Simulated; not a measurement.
# CaTl3, PBE: a self-consistent calculation at fixed positions

Program: an electronic-structure code (development build), plane waves with its own PAW datasets. The cell is strained, with displaced atoms. It was generated, and needn't be a real material.

## Input

Lengths are in Å, energies in eV and positions fractional. Keys for the starting density, mixing and convergence are left out.

```yaml
crystal:
  lattice:
    - [4.669425, -0.019054, -0.018402]
    - [-0.019054, 4.767406, -7.9e-05]
    - [-0.018402, -7.9e-05, 4.741986]
  atoms:
    - { symbol: Ca, position: [0.056949, 0.933726, 0.992436] }
    - { symbol: Tl, position: [0.007229, 0.433899, 0.480318] }
    - { symbol: Tl, position: [0.432607, 0.015897, 0.584586] }
    - { symbol: Tl, position: [0.429949, 0.503417, 0.032068] }
kpoints:
  mp_grid: { grid: [4, 4, 4], shift: [0.5, 0.0, 0.5] }
magnetization:
  spin_polarized: false
scf:
  occupations: { method: fermi_dirac, width: 0.0487 }
  lower_state_search: "off"
hamiltonian:
  pseudopotentials: { kind: paw }
  xc: pbe
basis:
  ecutwfc: 420
```

## Result

- Free energy: -36148.5646 eV per cell, -9037.1412 eV per atom (its zero depends on the PAW datasets)
- Energy extrapolated to zero smearing: -36148.5521 eV per cell
- Valence electrons: 49
- k-points at the start of the run: 32
- Spin: not polarised

Electrons near each atom are the smooth valence density's integral over a sphere (radii in Å: Ca 1.40, Tl 1.40). The spheres may overlap, only waves up to 11 Å⁻¹ are summed, and the values aren't ionic charges.

| Atom | Electrons |
|---|---|
| Ca 1 | 8.63 |
| Tl 2 | 11.37 |
| Tl 3 | 11.41 |
| Tl 4 | 11.39 |

Long-wave Fourier components of the smooth valence density, as its integral over the cell times exp(-iG·r), in electrons:

| h k l | d, Å | Re | Im |
|---|---|---|---|
| 0 1 0 | 4.767 | -2.16 | -1.66 |
| 0 0 1 | 4.742 | -1.08 | 2.18 |
| 1 0 0 | 4.669 | -0.99 | -11.3 |
| 0 1 -1 | 3.362 | -1.53 | -0.21 |
| 0 1 1 | 3.362 | -1.68 | 13.0 |
| 1 -1 0 | 3.349 | -2.40 | -1.27 |
| 1 0 -1 | 3.340 | -3.78 | 0.53 |
| 1 1 0 | 3.322 | -1.36 | -1.81 |
| 1 0 1 | 3.314 | -1.73 | -5.12 |
| 1 -1 -1 | 2.743 | 16.6 | 2.04 |
| 1 -1 1 | 2.729 | 21.7 | -3.89 |
| 1 1 -1 | 2.728 | 20.1 | 9.80 |
| 1 1 1 | 2.714 | 22.4 | 3.51 |
| 0 2 0 | 2.384 | 16.5 | 5.83 |

This state isn't known to be the ground state.
